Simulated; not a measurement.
# In3Er, r2SCAN: a self-consistent calculation at fixed positions

Program: an electronic-structure code (development build), plane waves with its own PAW datasets. The cell is a known structure type with other elements put in, then strained and with its atoms displaced. It was generated, and needn't be a real material.

## Input

Lengths are in Å, energies in eV and positions fractional. Keys for the starting density, mixing and convergence are left out.

```yaml
crystal:
  lattice:
    - [4.7213, 0.040308, -0.060648]
    - [0.040308, 4.595428, -0.063059]
    - [-0.060648, -0.063059, 4.687683]
  atoms:
    - { symbol: In, position: [0.967102, 0.493654, 0.503658] }
    - { symbol: In, position: [0.505641, 0.052797, 0.473108] }
    - { symbol: In, position: [0.495897, 0.488701, 0.001858] }
    - { symbol: Er, position: [0.975587, 0.929732, 0.97668] }
kpoints:
  mp_grid: { grid: [4, 4, 4], shift: [0.0, 0.0, 0.0] }
magnetization:
  spin_polarized: false
scf:
  occupations: { method: fermi_dirac }
  lower_state_search: standard
hamiltonian:
  pseudopotentials: { kind: paw }
  xc: r2scan
basis:
  ecutwfc: 500
```

## Result

- Free energy: -28933.8064 eV per cell, -7233.4516 eV per atom (its zero depends on the PAW datasets)
- Energy extrapolated to zero smearing: -28933.6109 eV per cell
- Valence electrons: 61
- k-points at the start of the run: 36
- Spin: not polarised

Electrons near each atom are the smooth valence density's integral over a sphere (radii in Å: In 1.40, Er 1.40). The spheres may overlap, only waves up to 11 Å⁻¹ are summed, and the values aren't ionic charges.

| Atom | Electrons |
|---|---|
| In 1 | 11.49 |
| In 2 | 11.46 |
| In 3 | 11.48 |
| Er 4 | 19.98 |

Long-wave Fourier components of the smooth valence density, as the integral over the cell of the density times exp(-iG·r), in electrons:

| h k l | d, Å | Re | Im |
|---|---|---|---|
| 1 0 0 | 4.720 | 7.52 | 4.95 |
| 0 0 1 | 4.685 | 7.87 | 1.06 |
| 0 1 0 | 4.594 | 5.64 | 3.34 |
| 1 0 -1 | 3.368 | 7.23 | -3.78 |
| 0 1 -1 | 3.325 | 7.52 | 8.29 |
| 1 1 0 | 3.320 | 5.24 | 10.4 |
| 1 0 1 | 3.284 | 6.48 | 4.02 |
| 1 -1 0 | 3.265 | 6.92 | -8.43 |
| 0 1 1 | 3.237 | 4.61 | 9.39 |
| 1 1 -1 | 2.758 | 32.0 | 4.98 |
| 1 -1 1 | 2.680 | 32.8 | 1.74 |
| 1 -1 -1 | 2.677 | 32.2 | -3.70 |
| 1 1 1 | 2.662 | 29.7 | 9.71 |
| 2 0 0 | 2.360 | 28.7 | 5.93 |

This state isn't known to be the ground state. Spin polarisation was switched off, and a magnetic state may lie much lower.
